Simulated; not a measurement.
# Th2Ge2, r2SCAN: a self-consistent calculation at fixed positions

Program: an electronic-structure code (development build), plane waves with its own PAW datasets. The cell is disordered. It was generated, and needn't be a real material.

## Input

Lengths are in Å, energies in eV and positions fractional. Keys for the starting density, mixing and convergence are left out.

```yaml
crystal:
  lattice:
    - [4.554972, -0.60382, -0.23237]
    - [1.825097, 5.249326, -1.597456]
    - [-0.861263, 0.463607, 4.983786]
  atoms:
    - { symbol: Th, position: [0.233394, 0.83893, 0.965848] }
    - { symbol: Th, position: [0.957556, 0.472455, 0.311614] }
    - { symbol: Ge, position: [0.783062, 0.016507, 0.373145] }
    - { symbol: Ge, position: [0.5427, 0.314161, 0.753029] }
kpoints:
  mp_grid: { grid: [4, 3, 4], shift: [0.5, 0.0, 0.0] }
magnetization:
  spin_polarized: false
scf:
  occupations: { method: cold, width: 0.1635 }
  lower_state_search: "off"
hamiltonian:
  pseudopotentials: { kind: paw }
  xc: r2scan
basis:
  ecutwfc: 500
```

## Result

- Free energy: -35095.0390 eV per cell, -8773.7598 eV per atom (its zero depends on the PAW datasets)
- Energy extrapolated to zero smearing: -35095.0389 eV per cell
- Valence electrons: 52
- k-points at the start of the run: 24
- Spin: not polarised

Electrons near each atom are the smooth valence density's integral over a sphere (radii in Å: Th 1.40, Ge 1.40). The spheres may overlap, only waves up to 11 Å⁻¹ are summed, and the values aren't ionic charges.

| Atom | Electrons |
|---|---|
| Th 1 | 8.47 |
| Th 2 | 8.49 |
| Ge 3 | 13.03 |
| Ge 4 | 12.86 |

Long-wave Fourier components of the smooth valence density, as its integral over the cell times exp(-iG·r), in electrons:

| h k l | d, Å | Re | Im |
|---|---|---|---|
| 0 1 0 | 5.538 | 3.66 | -7.04 |
| 0 0 1 | 4.840 | -3.74 | -1.95 |
| 1 0 0 | 4.420 | -1.58 | 9.56 |
| 0 1 -1 | 4.080 | -10.0 | 12.3 |
| 1 1 0 | 3.762 | 10.1 | 14.1 |
| 1 0 -1 | 3.622 | -10.3 | 3.74 |
| 1 1 -1 | 3.525 | 6.57 | -17.6 |
| 0 1 1 | 3.324 | 3.95 | -2.27 |
| 1 -1 0 | 3.212 | -5.15 | -2.90 |
| 1 0 1 | 2.994 | 3.40 | -24.4 |
| 0 2 0 | 2.769 | 4.20 | 8.61 |
| 1 -1 -1 | 2.700 | -17.4 | -11.0 |
| 1 -1 1 | 2.653 | 13.6 | -5.32 |
| 0 2 -1 | 2.647 | -0.96 | 18.5 |

This state isn't known to be the ground state.
